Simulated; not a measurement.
# S2Tm2, PBE: a self-consistent calculation at fixed positions

Program: an electronic-structure code (development build), plane waves with its own PAW datasets. The cell is a known structure type with other elements put in, at an estimated volume. It was generated, and needn't be a real material.

## Input

Lengths are in Å, energies in eV and positions fractional. Keys for the starting density, mixing and convergence are left out.

```yaml
crystal:
  lattice:
    - [0.0, 5.452358, 5.452358]
    - [2.726179, 0.0, 2.726179]
    - [2.726179, 2.726179, 0.0]
  atoms:
    - { symbol: S, position: [0.0, 0.0, 0.0] }
    - { symbol: Tm, position: [0.25, 0.5, 0.5], spin: 1.92, spin_axis: [0.0, 0.0, 1.0] }
    - { symbol: S, position: [0.5, 0.0, 0.0] }
    - { symbol: Tm, position: [0.75, 0.5, 0.5], spin: 1.92, spin_axis: [0.86603, 0.0, -0.5] }
kpoints:
  mp_grid: { grid: [3, 6, 6], shift: [0.5, 0.0, 0.0] }
magnetization:
  noncollinear: true
  spin_orbit: false
scf:
  occupations: { method: fermi_dirac, width: 0.0296 }
hamiltonian:
  pseudopotentials: { kind: paw }
  xc: pbe
basis:
  ecutwfc: 420
```

## Result

The moments were held by a constraint that the input above leaves out: spin_locking {"lock_directions": true}.

- Free energy: -27635.6931 eV per cell, -6908.9233 eV per atom (its zero depends on the PAW datasets)
- Energy extrapolated to zero smearing: -27635.6590 eV per cell
- Valence electrons: 58
- k-points at the start of the run: 108 (the crystal's symmetry wasn't imposed)
- Spin: spinor wavefunctions
- Total spin moment of the cell: about (1.0, 0.0, 0.6) μB

Electrons near each atom are the smooth valence density's integral over a sphere (radii in Å: S 1.32, Tm 1.40). The spheres may overlap, only waves up to 11 Å⁻¹ are summed, and the values aren't ionic charges. The spin moments are the program's own, under a smooth weight round each atom that overlaps its neighbours', so an atom can show some of a neighbour's spin and they needn't add up to the total.

| Atom | Electrons | Spin moment (x, y, z), μB |
|---|---|---|
| S 1 | 5.51 | 0.00, 0.00, 0.00 |
| Tm 2 | 21.05 | 0.00, 0.00, 1.23 |
| S 3 | 5.51 | 0.00, 0.00, 0.00 |
| Tm 4 | 21.05 | 1.07, 0.00, -0.61 |

Long-wave Fourier components of the smooth valence density, as its integral over the cell times exp(-iG·r), in electrons:

| h k l | d, Å | Re | Im |
|---|---|---|---|
| 2 1 1 | 3.148 | -26.6 | 0.00 |
| 0 1 0 | 3.148 | -26.6 | 0.00 |
| 2 0 0 | 3.148 | -26.6 | 0.00 |
| 0 0 1 | 3.148 | -26.6 | 0.00 |
| 0 1 1 | 2.726 | 34.3 | 0.00 |
| 2 0 1 | 2.726 | 34.3 | 0.00 |
| 2 1 0 | 2.726 | 34.3 | 0.00 |
| 2 2 1 | 1.928 | 23.7 | 0.00 |
| 4 1 1 | 1.928 | 23.7 | 0.00 |
| 0 1 -1 | 1.928 | 23.7 | 0.00 |
| 2 0 -1 | 1.928 | 23.7 | 0.00 |
| 2 1 2 | 1.928 | 23.7 | 0.00 |
| 2 -1 0 | 1.928 | 23.7 | 0.00 |
| 2 2 2 | 1.644 | -18.3 | 0.00 |

An open f shell has many self-consistent states, and a run often ends in a higher one.
